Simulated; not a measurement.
# Cs2O6Ni2, LDA: a self-consistent calculation at fixed positions

Program: an electronic-structure code (development build), plane waves with its own PAW datasets. The cell is a known structure type with other elements put in, at an estimated volume. It was generated, and needn't be a real material.

## Input

Lengths are in Å, energies in eV and positions fractional. Keys for the starting density, mixing and convergence are left out.

```yaml
crystal:
  lattice:
    - [5.95135906, 0.0, 0.0]
    - [-2.97567953, 5.15402876, 0.0]
    - [0.0, 0.0, 5.08153619]
  atoms:
    - { symbol: Cs, position: [0.3333, 0.6667, 0.25] }
    - { symbol: Cs, position: [0.6666, 0.3333, 0.75] }
    - { symbol: O, position: [0.15, 0.85, 0.725] }
    - { symbol: O, position: [0.3, 0.15, 0.225] }
    - { symbol: O, position: [0.15, 0.3, 0.725] }
    - { symbol: O, position: [0.85, 0.15, 0.225] }
    - { symbol: O, position: [0.7, 0.85, 0.725] }
    - { symbol: O, position: [0.85, 0.7, 0.225] }
    - { symbol: Ni, position: [0.0, 0.0, 0.0275] }
    - { symbol: Ni, position: [0.0, 0.0, 0.5275] }
kpoints:
  mp_grid: { grid: [4, 4, 4], shift: [0.0, 0.0, 0.5] }
magnetization:
  spin_polarized: false
scf:
  occupations: { method: fermi_dirac }
hamiltonian:
  pseudopotentials: { kind: paw }
  xc: lda
basis:
  ecutwfc: 420
```

## Result

- Free energy: -25879.0753 eV per cell, -2587.9075 eV per atom (its zero depends on the PAW datasets)
- Energy extrapolated to zero smearing: -25878.9104 eV per cell
- Valence electrons: 90
- k-points at the start of the run: 20
- Spin: not polarised

Electrons near each atom are the smooth valence density's integral over a sphere (radii in Å: Cs 1.40, O 0.95, Ni 1.38). The spheres may overlap, only waves up to 11 Å⁻¹ are summed, and the values aren't ionic charges.

| Atom | Electrons |
|---|---|
| Cs 1 | 6.70 |
| Cs 2 | 6.70 |
| O 3 | 5.43 |
| O 4 | 5.43 |
| O 5 | 5.43 |
| O 6 | 5.43 |
| O 7 | 5.43 |
| O 8 | 5.43 |
| Ni 9 | 18.44 |
| Ni 10 | 18.44 |

Long-wave Fourier components of the smooth valence density, as its integral over the cell times exp(-iG·r), in electrons:

| h k l | d, Å | Re | Im |
|---|---|---|---|
| 0 1 0 | 5.154 | 35.3 | 0.00 |
| 1 0 0 | 5.154 | 35.3 | 0.00 |
| 1 -1 0 | 5.154 | 35.3 | 0.00 |
| 0 1 1 | 3.619 | 0.77 | -1.03 |
| 0 1 -1 | 3.619 | -0.77 | -1.03 |
| 1 0 1 | 3.619 | -0.77 | 1.03 |
| 1 0 -1 | 3.619 | 0.77 | 1.04 |
| 1 -1 1 | 3.619 | 0.77 | -1.03 |
| 1 -1 -1 | 3.619 | -0.77 | -1.04 |
| 1 1 0 | 2.976 | 24.5 | 0.00 |
| 1 -2 0 | 2.976 | 24.5 | 0.00 |
| 2 -1 0 | 2.976 | 24.5 | 0.00 |
| 0 2 0 | 2.577 | 11.6 | 0.00 |
| 2 0 0 | 2.577 | 11.6 | 0.00 |

This state isn't known to be the ground state.
